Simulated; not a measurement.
# F2O2KRe, HSE06: a self-consistent calculation at fixed positions

Program: an electronic-structure code (development build), plane waves with its own PAW datasets. The cell is a known structure type with other elements put in, at an estimated volume. It was generated, and needn't be a real material.

## Input

Lengths are in Å, energies in eV and positions fractional. Keys for the starting density, mixing and convergence are left out.

```yaml
crystal:
  lattice:
    - [1.269825, -3.879289, 0.0]
    - [0.0, 2.147471, -3.47127]
    - [5.290677, 3.879289, 0.0]
  atoms:
    - { symbol: F, position: [0.356, 0.644, 0.068] }
    - { symbol: F, position: [0.644, 0.356, 0.932] }
    - { symbol: O, position: [0.102, 0.898, 0.306] }
    - { symbol: O, position: [0.898, 0.102, 0.694] }
    - { symbol: K, position: [0.5, 0.5, 0.5] }
    - { symbol: Re, position: [0.0, 0.0, 0.0], spin: 2.0 }
kpoints:
  mp_grid: { grid: [5, 5, 3], shift: [0, 0, 0] }
magnetization:
  spin_polarized: true
scf:
  occupations: { method: fermi_dirac }
hamiltonian:
  pseudopotentials: { kind: paw }
  xc: hse06
basis:
  ecutwfc: 420
```

## Result

- Free energy: -15156.2751 eV per cell, -2526.0458 eV per atom (its zero depends on the PAW datasets)
- Energy extrapolated to zero smearing: -15156.2751 eV per cell
- Valence electrons: 50
- k-points at the start of the run: 24
- Spin: collinear
- Total spin moment of the cell: about 2.0 μB

Electrons near each atom are the smooth valence density's integral over a sphere (radii in Å: F 0.96, O 0.95, K 1.40, Re 1.40). The spheres may overlap, only waves up to 11 Å⁻¹ are summed, and the values aren't ionic charges. The spin moments are the program's own, from other spheres that don't overlap.

| Atom | Electrons | Spin moment, μB |
|---|---|---|
| F 1 | 6.72 | 0.11 |
| F 2 | 6.72 | 0.11 |
| O 3 | 5.65 | -0.11 |
| O 4 | 5.65 | -0.11 |
| K 5 | 7.91 | 0.00 |
| Re 6 | 13.42 | 1.06 |

Long-wave Fourier components of the smooth valence density, as its integral over the cell times exp(-iG·r), in electrons:

| h k l | d, Å | Re | Im |
|---|---|---|---|
| 0 0 1 | 6.123 | 13.0 | 0.00 |
| 0 1 0 | 3.471 | 3.91 | 0.00 |
| 1 0 0 | 3.471 | 3.91 | 0.00 |
| 1 -1 -1 | 3.471 | 3.91 | 0.00 |
| 1 0 -1 | 3.299 | 14.2 | 0.00 |
| 1 -1 0 | 3.299 | 14.2 | 0.00 |
| 0 1 1 | 3.299 | 14.2 | 0.00 |
| 0 0 2 | 3.061 | 13.5 | 0.00 |
| 0 1 -1 | 2.801 | -4.38 | 0.00 |
| 1 0 1 | 2.801 | -4.38 | 0.00 |
| 1 -1 -2 | 2.801 | -4.38 | 0.00 |
| 1 -1 1 | 2.547 | -3.67 | 0.00 |
| 0 1 2 | 2.547 | -3.67 | 0.00 |
| 1 0 -2 | 2.547 | -3.67 | 0.00 |

This state isn't known to be the ground state.
